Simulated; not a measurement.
# Cr4Er6, a composed functional: a self-consistent calculation at fixed positions

Program: an electronic-structure code (development build), plane waves with its own PAW datasets. The cell is a known structure type with other elements put in, at an estimated volume. It was generated, and needn't be a real material.

## Input

Lengths are in Å, energies in eV and positions fractional. Keys for the starting density, mixing and convergence are left out.

```yaml
crystal:
  lattice:
    - [1.20854138, 5.30684833, 4.96635318]
    - [1.20854138, -5.30684833, 4.96635318]
    - [5.55456385, 0.0, -4.96635318]
  atoms:
    - { symbol: Cr, position: [0.4302, 0.0404, 0.1253] }
    - { symbol: Cr, position: [0.9596, 0.5698, 0.3747] }
    - { symbol: Cr, position: [0.5698, 0.9596, 0.8747] }
    - { symbol: Cr, position: [0.0404, 0.4302, 0.6253] }
    - { symbol: Er, position: [0.5, 0.5, 0.5] }
    - { symbol: Er, position: [0.5, 0.5, 0.0] }
    - { symbol: Er, position: [0.7404, 0.9568, 0.5034] }
    - { symbol: Er, position: [0.0432, 0.2596, 0.9966] }
    - { symbol: Er, position: [0.2596, 0.0432, 0.4966] }
    - { symbol: Er, position: [0.9568, 0.7404, 0.0034] }
kpoints:
  mp_grid: { grid: [3, 3, 3], shift: [0.0, 0.0, 0.5] }
magnetization:
  spin_polarized: false
scf:
  occupations: { method: fermi_dirac }
hamiltonian:
  pseudopotentials: { kind: paw }
  xc: { exchange: r2scan, correlation: pbesol }
basis:
  ecutwfc: 500
```

## Result

- Free energy: -86176.6471 eV per cell, -8617.6647 eV per atom (its zero depends on the PAW datasets)
- Energy extrapolated to zero smearing: -86175.3360 eV per cell
- Valence electrons: 188
- k-points at the start of the run: 14 (the crystal's symmetry wasn't imposed)
- Spin: not polarised

Electrons near each atom are the smooth valence density's integral over a sphere (radii in Å: Cr 1.40, Er 1.40). The spheres may overlap, only waves up to 11 Å⁻¹ are summed, and the values aren't ionic charges.

| Atom | Electrons |
|---|---|
| Cr 1 | 12.95 |
| Cr 2 | 12.95 |
| Cr 3 | 12.95 |
| Cr 4 | 12.95 |
| Er 5 | 19.80 |
| Er 6 | 19.80 |
| Er 7 | 19.84 |
| Er 8 | 19.84 |
| Er 9 | 19.84 |
| Er 10 | 19.84 |

Long-wave Fourier components of the smooth valence density, as its integral over the cell times exp(-iG·r), in electrons:

| h k l | d, Å | Re | Im |
|---|---|---|---|
| 0 1 0 | 6.871 | -2.26 | 0.01 |
| 1 0 0 | 6.871 | -2.26 | 0.01 |
| 0 1 -1 | 5.931 | -10.0 | 0.00 |
| 1 0 -1 | 5.931 | 10.0 | 0.00 |
| 1 -1 0 | 5.307 | 15.6 | 0.00 |
| 1 1 0 | 4.508 | -33.1 | -0.01 |
| 1 -1 1 | 4.129 | -21.5 | 0.00 |
| 1 -1 -1 | 4.129 | 21.5 | 0.00 |
| 0 1 1 | 4.074 | -2.32 | 0.02 |
| 1 0 1 | 4.074 | 2.32 | -0.02 |
| 0 2 -1 | 3.626 | -37.2 | 0.01 |
| 2 0 -1 | 3.626 | 37.2 | -0.01 |
| 1 1 -2 | 3.576 | 16.2 | 0.00 |
| 0 1 -2 | 3.493 | 9.07 | -0.02 |

This state isn't known to be the ground state.
